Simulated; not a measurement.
# FeISe2O8, a composed functional: a self-consistent calculation at fixed positions

Program: an electronic-structure code (development build), plane waves with its own PAW datasets. The cell is a known structure type with other elements put in, then strained and with its atoms displaced. It was generated, and needn't be a real material.

## Input

Lengths are in Å, energies in eV and positions fractional. Keys for the starting density, mixing and convergence are left out.

```yaml
crystal:
  lattice:
    - [4.07373, 2.509651, -0.008565]
    - [4.224429, -2.748055, 0.02324]
    - [0.670765, 0.028763, -7.848928]
  atoms:
    - { symbol: Fe, position: [0.001043, 0.004608, 0.994254] }
    - { symbol: I, position: [0.988175, 0.003298, 0.495067] }
    - { symbol: Se, position: [0.380973, 0.364533, 0.792623] }
    - { symbol: Se, position: [0.624843, 0.637771, 0.201747] }
    - { symbol: O, position: [0.239541, 0.24624, 0.936938] }
    - { symbol: O, position: [0.769573, 0.762879, 0.061925] }
    - { symbol: O, position: [0.304965, 0.319156, 0.626889] }
    - { symbol: O, position: [0.69906, 0.684656, 0.367259] }
    - { symbol: O, position: [0.712765, 0.242777, 0.816487] }
    - { symbol: O, position: [0.751537, 0.299745, 0.17953] }
    - { symbol: O, position: [0.289725, 0.762341, 0.173142] }
    - { symbol: O, position: [0.234269, 0.697417, 0.827185] }
kpoints:
  mp_grid: { grid: [4, 4, 3], shift: [0.5, 0.5, 0.5] }
magnetization:
  spin_polarized: false
scf:
  occupations: { method: fermi_dirac }
  lower_state_search: "off"
hamiltonian:
  pseudopotentials: { kind: paw }
  xc: { exchange: rpbe, correlation: lda }
basis:
  ecutwfc: 420
```

## Result

- Free energy: -27714.7911 eV per cell, -2309.5659 eV per atom (its zero depends on the PAW datasets)
- Energy extrapolated to zero smearing: -27714.5980 eV per cell
- Valence electrons: 113
- k-points at the start of the run: 24
- Spin: not polarised

Electrons near each atom are the smooth valence density's integral over a sphere (radii in Å: Fe 1.40, I 1.40, Se 1.40, O 0.95). The spheres may overlap, only waves up to 11 Å⁻¹ are summed, and the values aren't ionic charges.

| Atom | Electrons |
|---|---|
| Fe 1 | 15.87 |
| I 2 | 14.82 |
| Se 3 | 21.44 |
| Se 4 | 21.24 |
| O 5 | 6.11 |
| O 6 | 6.11 |
| O 7 | 6.18 |
| O 8 | 6.19 |
| O 9 | 6.19 |
| O 10 | 5.96 |
| O 11 | 6.13 |
| O 12 | 6.00 |

Long-wave Fourier components of the smooth valence density, as its integral over the cell times exp(-iG·r), in electrons:

| h k l | d, Å | Re | Im |
|---|---|---|---|
| 0 0 1 | 7.850 | 20.7 | 0.15 |
| 0 1 0 | 4.553 | 3.10 | -0.53 |
| 1 0 0 | 4.319 | 3.37 | 1.22 |
| 1 1 0 | 4.129 | 25.6 | 1.31 |
| 0 1 1 | 4.001 | 27.2 | 0.34 |
| 0 0 2 | 3.925 | -1.14 | 0.82 |
| 0 1 -1 | 3.878 | -30.2 | 1.22 |
| 1 0 1 | 3.873 | 25.2 | -0.98 |
| 1 1 1 | 3.788 | -28.8 | -0.29 |
| 1 0 -1 | 3.701 | -28.2 | -0.97 |
| 1 1 -1 | 3.535 | 36.7 | -1.74 |
| 0 1 2 | 3.027 | 42.0 | 1.62 |
| 1 0 2 | 2.986 | 41.7 | 1.82 |
| 1 1 2 | 2.972 | -2.91 | 1.43 |

This state isn't known to be the ground state.
